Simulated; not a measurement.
# Sm2Cl4, r2SCAN: a self-consistent calculation at fixed positions

Program: an electronic-structure code (development build), plane waves with its own PAW datasets. The cell is a known structure type with other elements put in, at an estimated volume. It was generated, and needn't be a real material.

## Input

Lengths are in Å, energies in eV and positions fractional. Keys for the starting density, mixing and convergence are left out.

```yaml
crystal:
  lattice:
    - [3.40725606, 3.40725606, 0.0]
    - [-3.40725606, 3.40725606, 0.0]
    - [0.0, 0.0, 6.81451212]
  atoms:
    - { symbol: Sm, position: [0.0, 0.0, 0.0], spin: 6.0 }
    - { symbol: Sm, position: [0.5, 0.5, 0.5], spin: 6.0 }
    - { symbol: Cl, position: [0.5, 0.0, 0.25] }
    - { symbol: Cl, position: [0.0, 0.5, 0.75] }
    - { symbol: Cl, position: [0.5, 0.0, 0.75] }
    - { symbol: Cl, position: [0.0, 0.5, 0.25] }
kpoints:
  mp_grid: { grid: [4, 4, 3], shift: [0.5, 0.5, 0.5] }
magnetization:
  spin_polarized: true
scf:
  occupations: { method: fermi_dirac }
hamiltonian:
  pseudopotentials: { kind: paw }
  xc: r2scan
basis:
  ecutwfc: 500
```

## Result

- Free energy: -20866.8301 eV per cell, -3477.8050 eV per atom (its zero depends on the PAW datasets)
- Energy extrapolated to zero smearing: -20866.8156 eV per cell
- Valence electrons: 60
- k-points at the start of the run: 6
- Spin: collinear
- Total spin moment of the cell: about 12.0 μB

Electrons near each atom are the smooth valence density's integral over a sphere (radii in Å: Sm 1.40, Cl 1.28). The spheres may overlap, only waves up to 11 Å⁻¹ are summed, and the values aren't ionic charges. The spin moments are the program's own, from other spheres that don't overlap.

| Atom | Electrons | Spin moment, μB |
|---|---|---|
| Sm 1 | 13.76 | 5.86 |
| Sm 2 | 13.76 | 5.86 |
| Cl 3 | 6.30 | -0.02 |
| Cl 4 | 6.30 | -0.02 |
| Cl 5 | 6.30 | -0.02 |
| Cl 6 | 6.30 | -0.02 |

Long-wave Fourier components of the smooth valence density, as the integral over the cell of the density times exp(-iG·r), in electrons:

| h k l | d, Å | Re | Im |
|---|---|---|---|
| 0 1 1 | 3.934 | 21.8 | 0.00 |
| 0 1 -1 | 3.934 | 21.8 | 0.00 |
| 1 0 1 | 3.934 | 21.8 | 0.00 |
| 1 0 -1 | 3.934 | 21.8 | 0.00 |
| 0 0 2 | 3.407 | 3.02 | 0.00 |
| 1 1 0 | 3.407 | 3.02 | 0.00 |
| 1 -1 0 | 3.407 | 3.02 | 0.00 |
| 0 2 0 | 2.409 | 23.6 | 0.00 |
| 1 1 2 | 2.409 | 23.6 | 0.00 |
| 1 1 -2 | 2.409 | 23.6 | 0.00 |
| 1 -1 2 | 2.409 | 23.6 | 0.00 |
| 1 -1 -2 | 2.409 | 23.6 | 0.00 |
| 2 0 0 | 2.409 | 23.6 | 0.00 |
| 0 1 3 | 2.055 | 11.1 | 0.00 |

This state isn't known to be the ground state. An open f shell has many self-consistent states, and a run often ends in a higher one.
